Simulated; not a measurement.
# Sc4S8C, PBE: a self-consistent calculation at fixed positions

Program: an electronic-structure code (development build), plane waves with its own PAW datasets. The cell is a known structure type with other elements put in, then strained and with its atoms displaced. It was generated, and needn't be a real material.

## Input

Lengths are in Å, energies in eV and positions fractional. Keys for the starting density, mixing and convergence are left out.

```yaml
crystal:
  lattice:
    - [0.060989, 5.06988, 4.986112]
    - [5.007836, 0.012428, 5.034674]
    - [4.992775, 5.10338, 0.027489]
  atoms:
    - { symbol: Sc, position: [0.393379, 0.392331, 0.404797] }
    - { symbol: Sc, position: [0.815594, 0.385117, 0.395196] }
    - { symbol: Sc, position: [0.399415, 0.390924, 0.816773] }
    - { symbol: Sc, position: [0.398113, 0.795363, 0.413928] }
    - { symbol: S, position: [0.633104, 0.619842, 0.647402] }
    - { symbol: S, position: [0.094749, 0.632887, 0.6226] }
    - { symbol: S, position: [0.628374, 0.621661, 0.10811] }
    - { symbol: S, position: [0.63748, 0.104536, 0.634233] }
    - { symbol: S, position: [0.13149, 0.120286, 0.153555] }
    - { symbol: S, position: [0.618371, 0.121004, 0.128113] }
    - { symbol: S, position: [0.145489, 0.116234, 0.602658] }
    - { symbol: S, position: [0.147458, 0.596439, 0.136953] }
    - { symbol: C, position: [0.989445, 0.999142, 0.018706] }
kpoints:
  mp_grid: { grid: [3, 3, 3], shift: [0.0, 0.5, 0.0] }
magnetization:
  spin_polarized: false
scf:
  occupations: { method: fermi_dirac }
  lower_state_search: "off"
hamiltonian:
  pseudopotentials: { kind: paw }
  xc: pbe
basis:
  ecutwfc: 420
```

## Result

- Free energy: -16020.1490 eV per cell, -1232.3192 eV per atom (its zero depends on the PAW datasets)
- Energy extrapolated to zero smearing: -16020.0861 eV per cell
- Valence electrons: 96
- k-points at the start of the run: 14
- Spin: not polarised

Electrons near each atom are the smooth valence density's integral over a sphere (radii in Å: Sc 1.40, S 1.32, C 1.06). The spheres may overlap, only waves up to 11 Å⁻¹ are summed, and the values aren't ionic charges.

| Atom | Electrons |
|---|---|
| Sc 1 | 9.99 |
| Sc 2 | 9.93 |
| Sc 3 | 9.89 |
| Sc 4 | 9.93 |
| S 5 | 5.44 |
| S 6 | 5.44 |
| S 7 | 5.44 |
| S 8 | 5.49 |
| S 9 | 5.21 |
| S 10 | 5.22 |
| S 11 | 5.19 |
| S 12 | 5.19 |
| C 13 | 3.08 |

Long-wave Fourier components of the smooth valence density, as its integral over the cell times exp(-iG·r), in electrons:

| h k l | d, Å | Re | Im |
|---|---|---|---|
| 1 1 1 | 5.830 | -14.7 | 7.37 |
| 0 1 0 | 5.811 | -15.1 | -8.48 |
| 0 0 1 | 5.786 | -16.2 | -7.76 |
| 1 0 0 | 5.735 | -15.1 | -7.74 |
| 1 0 1 | 5.080 | 8.21 | -0.51 |
| 1 1 0 | 4.996 | 11.2 | 0.60 |
| 0 1 1 | 4.969 | 8.33 | -0.29 |
| 0 1 -1 | 3.570 | 5.04 | -0.03 |
| 1 1 2 | 3.569 | 4.70 | 0.69 |
| 2 1 1 | 3.555 | 4.65 | -1.45 |
| 1 2 1 | 3.550 | 4.58 | 1.83 |
| 1 -1 0 | 3.536 | 4.68 | 0.65 |
| 1 0 -1 | 3.497 | 4.23 | 2.80 |
| 2 1 2 | 3.061 | 8.66 | 9.59 |

This state isn't known to be the ground state.
